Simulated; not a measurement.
# Ho2O8V2, a composed functional: a self-consistent calculation at fixed positions

Program: an electronic-structure code (development build), plane waves with its own PAW datasets. The cell is disordered. It was generated, and needn't be a real material.

## Input

Lengths are in Å, energies in eV and positions fractional. Keys for the starting density, mixing and convergence are left out.

```yaml
crystal:
  lattice:
    - [4.994292, 0.591598, 0.034943]
    - [1.161719, 5.388119, 0.325048]
    - [0.087444, -0.748804, 6.742013]
  atoms:
    - { symbol: Ho, position: [0.907133, 0.318521, 0.051758] }
    - { symbol: Ho, position: [0.225375, 0.592847, 0.408156] }
    - { symbol: O, position: [0.309183, 0.896599, 0.916278] }
    - { symbol: O, position: [0.94841, 0.724943, 0.875395] }
    - { symbol: O, position: [0.661956, 0.724446, 0.292413] }
    - { symbol: O, position: [0.585075, 0.034442, 0.967783] }
    - { symbol: O, position: [0.907289, 0.852292, 0.129027] }
    - { symbol: O, position: [0.498665, 0.329795, 0.706689] }
    - { symbol: O, position: [0.587193, 0.123244, 0.342552] }
    - { symbol: O, position: [0.277815, 0.029468, 0.294953] }
    - { symbol: V, position: [0.985603, 0.177264, 0.585259] }
    - { symbol: V, position: [0.601369, 0.879596, 0.63198] }
kpoints:
  mp_grid: { grid: [4, 4, 3], shift: [0.0, 0.0, 0.0] }
magnetization:
  spin_polarized: false
scf:
  occupations: { method: fermi_dirac }
  lower_state_search: "off"
hamiltonian:
  pseudopotentials: { kind: paw }
  xc: { exchange: { rpw86: 0.32, b88: 0.68 }, correlation: lda }
basis:
  ecutwfc: 420
```

## Result

- Free energy: -33377.0995 eV per cell, -2781.4250 eV per atom (its zero depends on the PAW datasets)
- Energy extrapolated to zero smearing: -33376.4311 eV per cell
- Valence electrons: 116
- k-points at the start of the run: 26
- Spin: not polarised

Electrons near each atom are the smooth valence density's integral over a sphere (radii in Å: Ho 1.40, O 0.95, V 1.40). The spheres may overlap, only waves up to 11 Å⁻¹ are summed, and the values aren't ionic charges.

| Atom | Electrons |
|---|---|
| Ho 1 | 18.73 |
| Ho 2 | 18.82 |
| O 3 | 5.33 |
| O 4 | 5.39 |
| O 5 | 5.45 |
| O 6 | 5.35 |
| O 7 | 5.35 |
| O 8 | 5.43 |
| O 9 | 5.41 |
| O 10 | 5.41 |
| V 11 | 11.63 |
| V 12 | 11.63 |

Long-wave Fourier components of the smooth valence density, as its integral over the cell times exp(-iG·r), in electrons:

| h k l | d, Å | Re | Im |
|---|---|---|---|
| 0 0 1 | 6.775 | -5.14 | -8.00 |
| 0 1 0 | 5.216 | 8.50 | -0.88 |
| 1 0 0 | 4.756 | 8.07 | 4.09 |
| 1 1 0 | 4.273 | -4.28 | -1.36 |
| 0 1 -1 | 4.240 | 0.53 | -16.0 |
| 0 1 1 | 4.034 | 6.77 | -0.40 |
| 1 0 1 | 3.936 | 6.48 | 11.2 |
| 1 0 -1 | 3.851 | 18.3 | 22.4 |
| 1 1 -1 | 3.650 | -5.10 | -12.5 |
| 1 1 1 | 3.580 | -1.53 | -16.1 |
| 0 0 2 | 3.387 | 13.4 | 0.63 |
| 1 -1 0 | 3.055 | -20.4 | 18.8 |
| 0 1 -2 | 2.910 | 13.9 | -0.03 |
| 1 -1 1 | 2.833 | -7.01 | -10.1 |

This state isn't known to be the ground state.
